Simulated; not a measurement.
# Sn4Hg4K8Se16, PBEsol: a self-consistent calculation at fixed positions

Program: an electronic-structure code (development build), plane waves with its own PAW datasets. The cell is strained, with displaced atoms. It was generated, and needn't be a real material.

## Input

Lengths are in Å, energies in eV and positions fractional. Keys for the starting density, mixing and convergence are left out.

```yaml
crystal:
  lattice:
    - [-4.075076, 3.979093, 10.417801]
    - [7.544838, -0.083825, 6.743397]
    - [-0.037788, 8.05851, -0.053446]
  atoms:
    - { symbol: Sn, position: [0.249589, 0.117015, 0.91149] }
    - { symbol: Sn, position: [0.218864, 0.661408, 0.410952] }
    - { symbol: Sn, position: [0.777865, 0.386432, 0.614242] }
    - { symbol: Sn, position: [0.723651, 0.889354, 0.128321] }
    - { symbol: Hg, position: [0.982361, 0.018136, 0.018116] }
    - { symbol: Hg, position: [0.030432, 0.503106, 0.484859] }
    - { symbol: Hg, position: [0.485622, 0.23155, 0.729823] }
    - { symbol: Hg, position: [0.51891, 0.732253, 0.237955] }
    - { symbol: K, position: [0.010874, 0.975478, 0.450664] }
    - { symbol: K, position: [0.003278, 0.47461, 0.0044] }
    - { symbol: K, position: [0.496225, 0.240807, 0.241715] }
    - { symbol: K, position: [0.500064, 0.759996, 0.73727] }
    - { symbol: K, position: [0.273504, 0.103574, 0.329693] }
    - { symbol: K, position: [0.24876, 0.687866, 0.882314] }
    - { symbol: K, position: [0.749138, 0.358753, 0.107841] }
    - { symbol: K, position: [0.759777, 0.853546, 0.636249] }
    - { symbol: Se, position: [0.460738, 0.044914, 0.633234] }
    - { symbol: Se, position: [0.457987, 0.545024, 0.083903] }
    - { symbol: Se, position: [0.977006, 0.303235, 0.346351] }
    - { symbol: Se, position: [0.940608, 0.832976, 0.878601] }
    - { symbol: Se, position: [0.201663, 0.463877, 0.592459] }
    - { symbol: Se, position: [0.25072, 0.907273, 0.02779] }
    - { symbol: Se, position: [0.699001, 0.176228, 0.822607] }
    - { symbol: Se, position: [0.726496, 0.680301, 0.30106] }
    - { symbol: Se, position: [0.276589, 0.296715, 0.067682] }
    - { symbol: Se, position: [0.307577, 0.793324, 0.522741] }
    - { symbol: Se, position: [0.768194, 0.080531, 0.327587] }
    - { symbol: Se, position: [0.772091, 0.573638, 0.808412] }
    - { symbol: Se, position: [0.027154, 0.217335, 0.778204] }
    - { symbol: Se, position: [0.06256, 0.664956, 0.301548] }
    - { symbol: Se, position: [0.537119, 0.457512, 0.496731] }
    - { symbol: Se, position: [0.534859, 0.947055, 0.046509] }
kpoints:
  mp_grid: { grid: [2, 2, 3], shift: [0.5, 0.5, 0.0] }
magnetization:
  spin_polarized: false
scf:
  occupations: { method: fermi_dirac, width: 0.0712 }
  lower_state_search: "off"
hamiltonian:
  pseudopotentials: { kind: paw }
  xc: pbesol
basis:
  ecutwfc: 420
```

## Result

- Free energy: -177399.9150 eV per cell, -5543.7473 eV per atom (its zero depends on the PAW datasets)
- Energy extrapolated to zero smearing: -177399.9137 eV per cell
- Valence electrons: 464
- k-points at the start of the run: 6
- Spin: not polarised

Electrons near each atom are the smooth valence density's integral over a sphere (radii in Å: Sn 1.40, Hg 1.40, K 1.40, Se 1.40). The spheres may overlap, only waves up to 11 Å⁻¹ are summed, and the values aren't ionic charges.

| Atom | Electrons |
|---|---|
| Sn 1 | 12.44 |
| Sn 2 | 12.58 |
| Sn 3 | 12.20 |
| Sn 4 | 12.31 |
| Hg 5 | 18.58 |
| Hg 6 | 18.91 |
| Hg 7 | 18.77 |
| Hg 8 | 18.66 |
| K 9 | 7.88 |
| K 10 | 7.87 |
| K 11 | 7.88 |
| K 12 | 7.89 |
| K 13 | 7.90 |
| K 14 | 7.99 |
| K 15 | 7.88 |
| K 16 | 7.86 |
| Se 17 | 15.40 |
| Se 18 | 14.89 |
| Se 19 | 15.04 |
| Se 20 | 15.10 |
| Se 21 | 15.15 |
| Se 22 | 15.23 |
| Se 23 | 14.87 |
| Se 24 | 15.03 |
| Se 25 | 15.12 |
| Se 26 | 15.21 |
| Se 27 | 14.90 |
| Se 28 | 15.05 |
| Se 29 | 14.83 |
| Se 30 | 15.45 |
| Se 31 | 14.80 |
| Se 32 | 15.09 |

Long-wave Fourier components of the smooth valence density, as its integral over the cell times exp(-iG·r), in electrons:

| h k l | d, Å | Re | Im |
|---|---|---|---|
| 1 0 0 | 10.490 | -5.95 | -2.71 |
| 0 1 0 | 9.474 | 2.22 | 5.61 |
| 1 1 0 | 8.717 | -9.56 | -3.45 |
| 0 0 1 | 7.531 | 5.33 | -8.78 |
| 1 0 1 | 7.513 | -7.40 | 2.22 |
| 0 1 -1 | 6.340 | 18.4 | -12.3 |
| 1 1 1 | 6.239 | -4.77 | -17.2 |
| 1 -1 0 | 6.053 | -18.4 | 12.5 |
| 1 -1 1 | 5.588 | 96.2 | -21.9 |
| 0 1 1 | 5.532 | 101 | 7.03 |
| 2 1 0 | 5.476 | 1.93 | 5.95 |
| 1 0 -1 | 5.291 | -7.33 | 6.21 |
| 1 1 -1 | 5.278 | 7.61 | -9.67 |
| 2 0 1 | 5.272 | -23.8 | 11.0 |

This state isn't known to be the ground state.
